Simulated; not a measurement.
# S2Nd2F2, PBE: a self-consistent calculation at fixed positions

Program: an electronic-structure code (development build), plane waves with its own PAW datasets. The cell is a known structure type with other elements put in, then strained and with its atoms displaced. It was generated, and needn't be a real material.

## Input

Lengths are in Å, energies in eV and positions fractional. Keys for the starting density, mixing and convergence are left out.

```yaml
crystal:
  lattice:
    - [3.998165, -0.058454, 0.003806]
    - [-0.058454, 3.925142, 0.078448]
    - [0.006622, 0.136494, 6.686042]
  atoms:
    - { symbol: S, position: [0.207925, 0.306243, 0.654685] }
    - { symbol: S, position: [0.680035, 0.663765, 0.364968] }
    - { symbol: Nd, position: [0.306386, 0.257463, 0.244031] }
    - { symbol: Nd, position: [0.741584, 0.78843, 0.764172] }
    - { symbol: F, position: [0.723115, 0.242126, 0.004673] }
    - { symbol: F, position: [0.225545, 0.720177, 0.013364] }
kpoints:
  mp_grid: { grid: [5, 5, 3], shift: [0.5, 0.5, 0.5] }
magnetization:
  spin_polarized: false
scf:
  occupations: { method: fermi_dirac }
  lower_state_search: "off"
hamiltonian:
  pseudopotentials: { kind: paw }
  xc: pbe
basis:
  ecutwfc: 420
```

## Result

- Free energy: -18090.1609 eV per cell, -3015.0268 eV per atom (its zero depends on the PAW datasets)
- Energy extrapolated to zero smearing: -18089.5626 eV per cell
- Valence electrons: 54
- k-points at the start of the run: 38
- Spin: not polarised

Electrons near each atom are the smooth valence density's integral over a sphere (radii in Å: S 1.32, Nd 1.40, F 0.96). The spheres may overlap, only waves up to 11 Å⁻¹ are summed, and the values aren't ionic charges.

| Atom | Electrons |
|---|---|
| S 1 | 5.44 |
| S 2 | 5.59 |
| Nd 3 | 11.68 |
| Nd 4 | 11.48 |
| F 5 | 6.72 |
| F 6 | 6.71 |

Long-wave Fourier components of the smooth valence density, as the integral over the cell of the density times exp(-iG·r), in electrons:

| h k l | d, Å | Re | Im |
|---|---|---|---|
| 0 0 1 | 6.682 | 8.44 | -0.40 |
| 1 0 0 | 3.997 | -4.26 | 0.24 |
| 0 1 0 | 3.921 | -2.51 | -0.68 |
| 0 1 1 | 3.443 | -8.87 | 2.79 |
| 1 0 1 | 3.434 | -9.94 | 4.28 |
| 1 0 -1 | 3.426 | 10.4 | -3.80 |
| 0 0 2 | 3.341 | -4.87 | -0.34 |
| 0 1 -1 | 3.324 | 10.7 | -2.40 |
| 1 -1 0 | 2.841 | 5.53 | 0.64 |
| 1 1 0 | 2.759 | -4.62 | 4.53 |
| 1 -1 -1 | 2.641 | -7.43 | -1.30 |
| 0 1 2 | 2.595 | -5.41 | 0.49 |
| 1 -1 1 | 2.590 | -15.9 | -0.48 |
| 1 1 1 | 2.578 | 10.6 | 2.25 |

This state isn't known to be the ground state. Spin polarisation was switched off, and a magnetic state may lie much lower.
